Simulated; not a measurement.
# F6MgPd, PBE with spin-orbit coupling: a self-consistent calculation at fixed positions

Program: an electronic-structure code (development build), plane waves with its own PAW datasets. The cell is strained, with displaced atoms. It was generated, and needn't be a real material.

## Input

Lengths are in Å, energies in eV and positions fractional. Keys for the starting density, mixing and convergence are left out.

```yaml
crystal:
  lattice:
    - [2.427027, 4.180598, 0.00441]
    - [-2.402888, 4.166662, 0.006775]
    - [-0.01018, -2.776593, 4.361269]
  atoms:
    - { symbol: F, position: [0.237819, 0.639215, 0.77017] }
    - { symbol: F, position: [0.912969, 0.233275, 0.770531] }
    - { symbol: F, position: [0.626642, 0.900263, 0.773593] }
    - { symbol: F, position: [0.742128, 0.375286, 0.220673] }
    - { symbol: F, position: [0.088573, 0.764534, 0.225073] }
    - { symbol: F, position: [0.373253, 0.098412, 0.218943] }
    - { symbol: Mg, position: [0.503932, 0.508809, 0.487204] }
    - { symbol: Pd, position: [0.98538, 0.003031, 0.997522], spin: 1, spin_axis: [-0.00197, -0.53705, 0.84355] }
kpoints:
  mp_grid: { grid: [5, 5, 4], shift: [0.5, 0.5, 0.5] }
magnetization:
  noncollinear: true
  spin_orbit: true
scf:
  occupations: { method: fermi_dirac }
hamiltonian:
  pseudopotentials: { kind: paw_fr }
  xc: pbe
basis:
  ecutwfc: 420
```

## Result

- Free energy: -13747.1821 eV per cell, -1718.3978 eV per atom (its zero depends on the PAW datasets)
- Energy extrapolated to zero smearing: -13747.1821 eV per cell
- Valence electrons: 70
- k-points at the start of the run: 100
- Spin: spinor wavefunctions, with every site's spin moment under 0.01 μB

Electrons near each atom are the smooth valence density's integral over a sphere (radii in Å: F 0.96, Mg 1.40, Pd 1.40). The spheres may overlap, only waves up to 11 Å⁻¹ are summed, and the values aren't ionic charges.

| Atom | Electrons |
|---|---|
| F 1 | 6.80 |
| F 2 | 6.82 |
| F 3 | 6.86 |
| F 4 | 6.85 |
| F 5 | 6.85 |
| F 6 | 6.78 |
| Mg 7 | 9.81 |
| Pd 8 | 19.84 |

Long-wave Fourier components of the smooth valence density, as its integral over the cell times exp(-iG·r), in electrons:

| h k l | d, Å | Re | Im |
|---|---|---|---|
| 0 0 1 | 4.365 | 11.9 | -0.31 |
| 1 0 0 | 3.992 | 7.58 | 1.36 |
| 0 1 0 | 3.976 | 8.48 | 0.59 |
| 1 1 -1 | 3.973 | 6.76 | 1.98 |
| 1 0 -1 | 3.529 | 22.7 | -0.55 |
| 1 1 0 | 3.524 | 24.0 | 0.42 |
| 0 1 -1 | 3.514 | 24.2 | -2.07 |
| 1 0 1 | 2.580 | 14.1 | 2.10 |
| 0 1 1 | 2.578 | 13.8 | 0.37 |
| 1 1 -2 | 2.572 | 13.3 | -1.18 |
| 2 1 -1 | 2.417 | 0.93 | 0.06 |
| 1 -1 0 | 2.415 | 3.07 | 0.50 |
| 1 2 -1 | 2.405 | 1.93 | -0.88 |
| 1 1 1 | 2.221 | 2.03 | 0.52 |

This state isn't known to be the ground state.
